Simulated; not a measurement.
# F2, r2SCAN: a self-consistent calculation at fixed positions

Program: an electronic-structure code (development build), plane waves with its own PAW datasets. The system is an isolated atom, molecule or cluster in a periodic box.

## Input

Lengths are in Å, energies in eV and positions fractional. Keys for the starting density, mixing and convergence are left out.

```yaml
crystal:
  lattice:
    - [11.297186, 0.0, 0.0]
    - [0.0, 12.733643, 0.0]
    - [0.0, 0.0, 9.230542]
  atoms:
    - { symbol: F, position: [0.604005, 0.727347, 0.309357] }
    - { symbol: F, position: [0.608453, 0.664795, 0.229591] }
kpoints:
  mp_grid: { grid: [1, 1, 1], shift: [0.0, 0.0, 0.0] }
magnetization:
  spin_polarized: false
scf:
  occupations: { method: fermi_dirac }
  lower_state_search: "off"
hamiltonian:
  pseudopotentials: { kind: paw }
  xc: r2scan
basis:
  ecutwfc: 500
```

## Result

- Free energy: -1610.0175 eV per cell, -805.0088 eV per atom (its zero depends on the PAW datasets)
- Energy extrapolated to zero smearing: -1610.0175 eV per cell
- Valence electrons: 14
- k-points at the start of the run: 1
- Spin: not polarised

Electrons near each atom are the smooth valence density's integral over a sphere (radii in Å: F 0.96). The spheres may overlap, only waves up to 11 Å⁻¹ are summed, and the values aren't ionic charges.

| Atom | Electrons |
|---|---|
| F 1 | 7.76 |
| F 2 | 7.76 |

Long-wave Fourier components of the smooth valence density, as its integral over the cell times exp(-iG·r), in electrons:

| h k l | d, Å | Re | Im |
|---|---|---|---|
| 0 1 0 | 12.734 | -4.49 | 12.7 |
| 1 0 0 | 11.297 | -10.8 | 8.48 |
| 0 0 1 | 9.230 | -1.60 | -13.0 |
| 1 1 0 | 8.451 | -4.28 | -12.5 |
| 1 -1 0 | 8.451 | 11.1 | 7.05 |
| 0 1 1 | 7.473 | 11.7 | 2.58 |
| 0 1 -1 | 7.473 | -11.9 | -5.93 |
| 1 0 1 | 7.148 | 9.17 | 9.09 |
| 1 0 -1 | 7.148 | -6.65 | -11.0 |
| 0 2 0 | 6.367 | -9.42 | -7.58 |
| 1 1 1 | 6.233 | -10.7 | 5.16 |
| 1 1 -1 | 6.233 | 12.8 | -2.67 |
| 1 -1 1 | 6.233 | 5.59 | -11.8 |
| 1 -1 -1 | 6.233 | -7.40 | 9.03 |

This state isn't known to be the ground state.
